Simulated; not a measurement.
# MnI2, ωPBEh: a self-consistent calculation at fixed positions

Program: an electronic-structure code (development build), plane waves with its own PAW datasets. The cell is strained, with displaced atoms. It was generated, and needn't be a real material.

## Input

Lengths are in Å, energies in eV and positions fractional. Keys for the starting density, mixing and convergence are left out.

```yaml
crystal:
  lattice:
    - [4.11313, 0.109205, 0.065041]
    - [-1.961991, 3.547512, -0.075644]
    - [0.106629, -0.081635, 6.99937]
  atoms:
    - { symbol: Mn, position: [0.011015, 0.006919, 0.00214], spin: 4.5 }
    - { symbol: I, position: [0.326149, 0.66141, 0.250277], spin: 0.0 }
    - { symbol: I, position: [0.710552, 0.373893, 0.826465], spin: 0.0 }
kpoints:
  mp_grid: { grid: [5, 5, 3], shift: [0, 0, 0] }
magnetization:
  spin_polarized: true
scf:
  occupations: { method: fermi_dirac }
hamiltonian:
  pseudopotentials: { kind: paw }
  xc: wpbeh
basis:
  ecutwfc: 420
```

## Result

- Free energy: -18928.6445 eV per cell, -6309.5482 eV per atom (its zero depends on the PAW datasets)
- Energy extrapolated to zero smearing: -18928.6445 eV per cell
- Valence electrons: 49
- k-points at the start of the run: 38
- Spin: collinear
- Total spin moment of the cell: about 5.0 μB

Electrons near each atom are the smooth valence density's integral over a sphere (radii in Å: Mn 1.40, I 1.40). The spheres may overlap, only waves up to 11 Å⁻¹ are summed, and the values aren't ionic charges. The spin moments are the program's own, from other spheres that don't overlap.

| Atom | Electrons | Spin moment, μB |
|---|---|---|
| Mn 1 | 13.95 | 4.41 |
| I 2 | 15.14 | 0.09 |
| I 3 | 15.25 | 0.06 |

Long-wave Fourier components of the smooth valence density, as its integral over the cell times exp(-iG·r), in electrons:

| h k l | d, Å | Re | Im |
|---|---|---|---|
| 0 0 1 | 6.995 | 20.7 | -2.00 |
| 1 0 0 | 3.652 | 3.05 | 0.18 |
| 0 1 0 | 3.598 | -3.07 | 1.11 |
| 0 0 2 | 3.498 | -6.72 | 9.06 |
| 1 -1 0 | 3.488 | -0.60 | -0.24 |
| 1 0 1 | 3.259 | -9.45 | 6.63 |
| 0 1 -1 | 3.232 | -8.76 | -2.86 |
| 1 0 -1 | 3.216 | 28.2 | 1.61 |
| 1 -1 1 | 3.171 | 25.2 | -4.07 |
| 0 1 1 | 3.167 | 22.8 | -5.09 |
| 1 -1 -1 | 3.074 | -8.77 | -4.76 |
| 1 0 2 | 2.546 | 7.48 | 0.30 |
| 0 1 -2 | 2.539 | 12.2 | 1.00 |
| 1 -1 2 | 2.520 | 22.1 | -7.25 |

This state isn't known to be the ground state.
